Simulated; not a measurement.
# S6PdTa2, PBE: a self-consistent calculation at fixed positions

Program: an electronic-structure code (development build), plane waves with its own PAW datasets. The cell is a slab in vacuum. It was generated, and needn't be a real material.

## Input

Lengths are in Å, energies in eV and positions fractional. Keys for the starting density, mixing and convergence are left out.

```yaml
crystal:
  lattice:
    - [3.31859, 0.0, 0.0]
    - [1.677595, -9.235138, 0.0]
    - [0.0, 0.0, 12.971727]
  atoms:
    - { symbol: S, position: [0.947793, 0.717999, 0.096099] }
    - { symbol: S, position: [0.608565, 0.185306, 0.329473] }
    - { symbol: Pd, position: [0.730635, 0.940688, 0.196388] }
    - { symbol: S, position: [0.77502, 0.102437, 0.077859] }
    - { symbol: S, position: [0.897867, 0.787985, 0.355818] }
    - { symbol: Ta, position: [0.130658, 0.254368, 0.178641] }
    - { symbol: Ta, position: [0.509527, 0.65457, 0.225126] }
    - { symbol: S, position: [0.088034, 0.459337, 0.342239] }
    - { symbol: S, position: [0.550992, 0.459913, 0.127299] }
kpoints:
  mp_grid: { grid: [6, 2, 1], shift: [0.5, 0.5, 0.0] }
magnetization:
  spin_polarized: false
scf:
  occupations: { method: fermi_dirac }
  lower_state_search: "off"
hamiltonian:
  pseudopotentials: { kind: paw }
  xc: pbe
basis:
  ecutwfc: 420
```

## Result

- Free energy: -32254.0691 eV per cell, -3583.7855 eV per atom (its zero depends on the PAW datasets)
- Energy extrapolated to zero smearing: -32254.0284 eV per cell
- Valence electrons: 80
- k-points at the start of the run: 6
- Spin: not polarised

Electrons near each atom are the smooth valence density's integral over a sphere (radii in Å: S 1.32, Pd 1.40, Ta 1.40). The spheres may overlap, only waves up to 11 Å⁻¹ are summed, and the values aren't ionic charges.

| Atom | Electrons |
|---|---|
| S 1 | 5.43 |
| S 2 | 5.12 |
| Pd 3 | 17.36 |
| S 4 | 5.53 |
| S 5 | 5.19 |
| Ta 6 | 11.01 |
| Ta 7 | 11.30 |
| S 8 | 5.07 |
| S 9 | 5.59 |

Long-wave Fourier components of the smooth valence density, as its integral over the cell times exp(-iG·r), in electrons:

| h k l | d, Å | Re | Im |
|---|---|---|---|
| 0 0 1 | 12.972 | 17.4 | -64.4 |
| 0 1 0 | 9.235 | 4.99 | 3.80 |
| 0 1 1 | 7.523 | 8.28 | -5.31 |
| 0 1 -1 | 7.523 | 0.39 | 3.23 |
| 0 0 2 | 6.486 | -31.3 | -22.1 |
| 0 1 2 | 5.308 | -4.02 | -10.5 |
| 0 1 -2 | 5.308 | -2.51 | 2.00 |
| 0 2 0 | 4.618 | -3.73 | -0.89 |
| 0 2 1 | 4.350 | 1.75 | 0.54 |
| 0 2 -1 | 4.350 | 0.50 | -4.73 |
| 0 0 3 | 4.324 | -16.9 | 5.14 |
| 0 1 3 | 3.916 | -11.3 | 2.41 |
| 0 1 -3 | 3.916 | -1.95 | -3.67 |
| 0 2 2 | 3.762 | 0.58 | -4.47 |

This state isn't known to be the ground state.
